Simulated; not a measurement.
# HfGe6Fe6, r2SCAN: a self-consistent calculation at fixed positions

Program: an electronic-structure code (development build), plane waves with its own PAW datasets. The cell is a slab in vacuum. It was generated, and needn't be a real material.

## Input

Lengths are in Å, energies in eV and positions fractional. Keys for the starting density, mixing and convergence are left out.

```yaml
crystal:
  lattice:
    - [5.145978, 0.0, 0.0]
    - [2.505198, -4.46752, 0.0]
    - [0.0, 0.0, 20.648181]
  atoms:
    - { symbol: Hf, position: [0.001075, 0.008363, 0.234704] }
    - { symbol: Ge, position: [0.332184, 0.332805, 0.029632] }
    - { symbol: Ge, position: [0.661271, 0.68316, 0.032844] }
    - { symbol: Ge, position: [0.330083, 0.364292, 0.230326] }
    - { symbol: Ge, position: [0.662681, 0.676554, 0.230827] }
    - { symbol: Ge, position: [0.99248, 0.030046, 0.370686] }
    - { symbol: Ge, position: [0.99328, 0.001194, 0.089704] }
    - { symbol: Fe, position: [0.484052, 0.532515, 0.329823] }
    - { symbol: Fe, position: [0.995222, 0.524432, 0.328565] }
    - { symbol: Fe, position: [0.494225, 0.020525, 0.331306] }
    - { symbol: Fe, position: [0.494029, 0.011522, 0.133618] }
    - { symbol: Fe, position: [0.99545, 0.515549, 0.132791] }
    - { symbol: Fe, position: [0.491923, 0.511954, 0.133833] }
kpoints:
  mp_grid: { grid: [4, 4, 1], shift: [0.0, 0.0, 0.0] }
magnetization:
  spin_polarized: false
scf:
  occupations: { method: fermi_dirac }
  lower_state_search: "off"
hamiltonian:
  pseudopotentials: { kind: paw }
  xc: r2scan
basis:
  ecutwfc: 500
```

## Result

- Free energy: -68457.4847 eV per cell, -5265.9604 eV per atom (its zero depends on the PAW datasets)
- Energy extrapolated to zero smearing: -68457.0435 eV per cell
- Valence electrons: 206
- k-points at the start of the run: 10
- Spin: not polarised

Electrons near each atom are the smooth valence density's integral over a sphere (radii in Å: Hf 1.40, Ge 1.40, Fe 1.40). The spheres may overlap, only waves up to 11 Å⁻¹ are summed, and the values aren't ionic charges.

| Atom | Electrons |
|---|---|
| Hf 1 | 23.77 |
| Ge 2 | 12.70 |
| Ge 3 | 12.76 |
| Ge 4 | 13.29 |
| Ge 5 | 13.28 |
| Ge 6 | 12.84 |
| Ge 7 | 12.85 |
| Fe 8 | 15.66 |
| Fe 9 | 15.65 |
| Fe 10 | 15.59 |
| Fe 11 | 15.89 |
| Fe 12 | 15.89 |
| Fe 13 | 15.91 |

Long-wave Fourier components of the smooth valence density, as its integral over the cell times exp(-iG·r), in electrons:

| h k l | d, Å | Re | Im |
|---|---|---|---|
| 0 0 1 | 20.648 | 44.1 | -153 |
| 0 0 2 | 10.324 | -50.5 | -27.3 |
| 0 0 3 | 6.883 | 21.9 | -11.9 |
| 0 0 4 | 5.162 | -20.1 | -37.5 |
| 1 0 0 | 4.488 | -6.30 | -1.88 |
| 0 1 0 | 4.468 | -6.01 | 3.28 |
| 1 1 0 | 4.430 | -5.43 | 1.56 |
| 1 0 1 | 4.386 | -12.8 | 0.03 |
| 1 0 -1 | 4.386 | -9.88 | -0.33 |
| 0 1 1 | 4.367 | -7.66 | 2.49 |
| 0 1 -1 | 4.367 | -13.6 | 0.32 |
| 1 1 1 | 4.331 | -11.0 | 0.77 |
| 1 1 -1 | 4.331 | -12.7 | 2.97 |
| 0 0 5 | 4.130 | -12.5 | 16.8 |

This state isn't known to be the ground state.
